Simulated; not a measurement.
# Sn2Ca6H4, a composed functional: a self-consistent calculation at fixed positions

Program: an electronic-structure code (development build), plane waves with its own PAW datasets. The cell is strained, with displaced atoms. It was generated, and needn't be a real material.

## Input

Lengths are in Å, energies in eV and positions fractional. Keys for the starting density, mixing and convergence are left out.

```yaml
crystal:
  lattice:
    - [4.439964, 5.608669, 0.120276]
    - [4.580813, -5.71849, -0.045822]
    - [-0.043836, -0.076249, -5.386116]
  atoms:
    - { symbol: Sn, position: [0.705649, 0.301001, 0.74866] }
    - { symbol: Sn, position: [0.313281, 0.682059, 0.268719] }
    - { symbol: Ca, position: [0.097441, 0.876624, 0.71363] }
    - { symbol: Ca, position: [0.889578, 0.099732, 0.260891] }
    - { symbol: Ca, position: [0.588868, 0.811306, 0.774633] }
    - { symbol: Ca, position: [0.396943, 0.178292, 0.236908] }
    - { symbol: Ca, position: [0.814889, 0.586051, 0.248677] }
    - { symbol: Ca, position: [0.195766, 0.408825, 0.751654] }
    - { symbol: H, position: [0.158911, 0.164994, 0.013538] }
    - { symbol: H, position: [0.844319, 0.842736, 0.513307] }
    - { symbol: H, position: [0.842989, 0.83788, 0.996741] }
    - { symbol: H, position: [0.158157, 0.134767, 0.500379] }
kpoints:
  mp_grid: { grid: [3, 3, 4], shift: [0.0, 0.5, 0.5] }
magnetization:
  spin_polarized: false
scf:
  occupations: { method: fermi_dirac }
  lower_state_search: "off"
hamiltonian:
  pseudopotentials: { kind: paw }
  xc: { exchange: { rpw86: 0.55, rpbe: 0.45 }, correlation: lyp }
basis:
  ecutwfc: 420
```

## Result

- Free energy: -23156.2369 eV per cell, -1929.6864 eV per atom (its zero depends on the PAW datasets)
- Energy extrapolated to zero smearing: -23156.2311 eV per cell
- Valence electrons: 92
- k-points at the start of the run: 18
- Spin: not polarised

Electrons near each atom are the smooth valence density's integral over a sphere (radii in Å: Sn 1.40, Ca 1.40, H 0.66). The spheres may overlap, only waves up to 11 Å⁻¹ are summed, and the values aren't ionic charges.

| Atom | Electrons |
|---|---|
| Sn 1 | 12.30 |
| Sn 2 | 12.31 |
| Ca 3 | 8.47 |
| Ca 4 | 8.44 |
| Ca 5 | 8.44 |
| Ca 6 | 8.45 |
| Ca 7 | 8.41 |
| Ca 8 | 8.42 |
| H 9 | 0.72 |
| H 10 | 0.72 |
| H 11 | 0.71 |
| H 12 | 0.72 |

Long-wave Fourier components of the smooth valence density, as its integral over the cell times exp(-iG·r), in electrons:

| h k l | d, Å | Re | Im |
|---|---|---|---|
| 0 1 0 | 7.141 | -1.48 | 0.55 |
| 1 0 0 | 6.969 | -0.38 | 0.20 |
| 1 -1 0 | 5.660 | -4.69 | 1.66 |
| 0 0 1 | 5.384 | -1.79 | -0.15 |
| 1 1 0 | 4.509 | 10.7 | 0.76 |
| 1 0 -1 | 4.326 | 3.82 | 1.27 |
| 0 1 1 | 4.309 | 4.52 | -1.62 |
| 0 1 -1 | 4.289 | -5.75 | -1.41 |
| 1 0 1 | 4.198 | -8.78 | 2.52 |
| 1 -1 -1 | 3.959 | 1.30 | 2.39 |
| 1 -1 1 | 3.846 | 0.32 | -0.57 |
| 0 2 0 | 3.571 | -15.9 | -1.59 |
| 1 -2 0 | 3.513 | 16.3 | -1.94 |
| 1 1 -1 | 3.486 | -3.46 | -1.09 |

This state isn't known to be the ground state.
